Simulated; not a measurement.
# O2Cs2Hg, PBE: a self-consistent calculation at fixed positions

Program: an electronic-structure code (development build), plane waves with its own PAW datasets. The cell is a known structure type with other elements put in, at an estimated volume. It was generated, and needn't be a real material.

## Input

Lengths are in Å, energies in eV and positions fractional. Keys for the starting density, mixing and convergence are left out.

```yaml
crystal:
  lattice:
    - [0.0, 4.141393, 0.0]
    - [4.141393, 0.0, 0.0]
    - [2.070696, 2.070696, -7.114572]
  atoms:
    - { symbol: O, position: [0.138, 0.138, 0.724] }
    - { symbol: O, position: [0.862, 0.862, 0.276] }
    - { symbol: Cs, position: [0.338, 0.338, 0.324] }
    - { symbol: Cs, position: [0.662, 0.662, 0.676] }
    - { symbol: Hg, position: [0.0, 0.0, 0.0] }
kpoints:
  mp_grid: { grid: [5, 5, 3], shift: [0.5, 0.5, 0.5] }
magnetization:
  spin_polarized: false
scf:
  occupations: { method: gaussian, width: 0.0447 }
  lower_state_search: "off"
hamiltonian:
  pseudopotentials: { kind: paw }
  xc: pbe
basis:
  ecutwfc: 420
```

## Result

- Free energy: -26289.6477 eV per cell, -5257.9295 eV per atom (its zero depends on the PAW datasets)
- Energy extrapolated to zero smearing: -26289.6477 eV per cell
- Valence electrons: 50
- k-points at the start of the run: 24
- Spin: not polarised

Electrons near each atom are the smooth valence density's integral over a sphere (radii in Å: O 0.95, Cs 1.40, Hg 1.40). The spheres may overlap, only waves up to 11 Å⁻¹ are summed, and the values aren't ionic charges.

| Atom | Electrons |
|---|---|
| O 1 | 5.61 |
| O 2 | 5.61 |
| Cs 3 | 6.74 |
| Cs 4 | 6.74 |
| Hg 5 | 18.91 |

Long-wave Fourier components of the smooth valence density, as its integral over the cell times exp(-iG·r), in electrons:

| h k l | d, Å | Re | Im |
|---|---|---|---|
| 0 0 1 | 7.115 | 9.70 | 0.00 |
| 0 1 0 | 3.976 | 16.9 | 0.00 |
| 0 1 1 | 3.976 | 16.9 | 0.00 |
| 1 0 0 | 3.976 | 16.9 | 0.00 |
| 1 0 1 | 3.976 | 16.9 | 0.00 |
| 0 0 2 | 3.557 | -0.49 | 0.00 |
| 0 1 2 | 3.120 | 11.3 | 0.00 |
| 1 0 2 | 3.120 | 11.3 | 0.00 |
| 0 1 -1 | 3.120 | 11.3 | 0.00 |
| 1 0 -1 | 3.120 | 11.3 | 0.00 |
| 1 1 1 | 2.928 | 26.7 | 0.00 |
| 1 -1 0 | 2.928 | 26.7 | 0.00 |
| 1 1 0 | 2.708 | 7.84 | 0.00 |
| 1 1 2 | 2.708 | 7.84 | 0.00 |

This state isn't known to be the ground state.
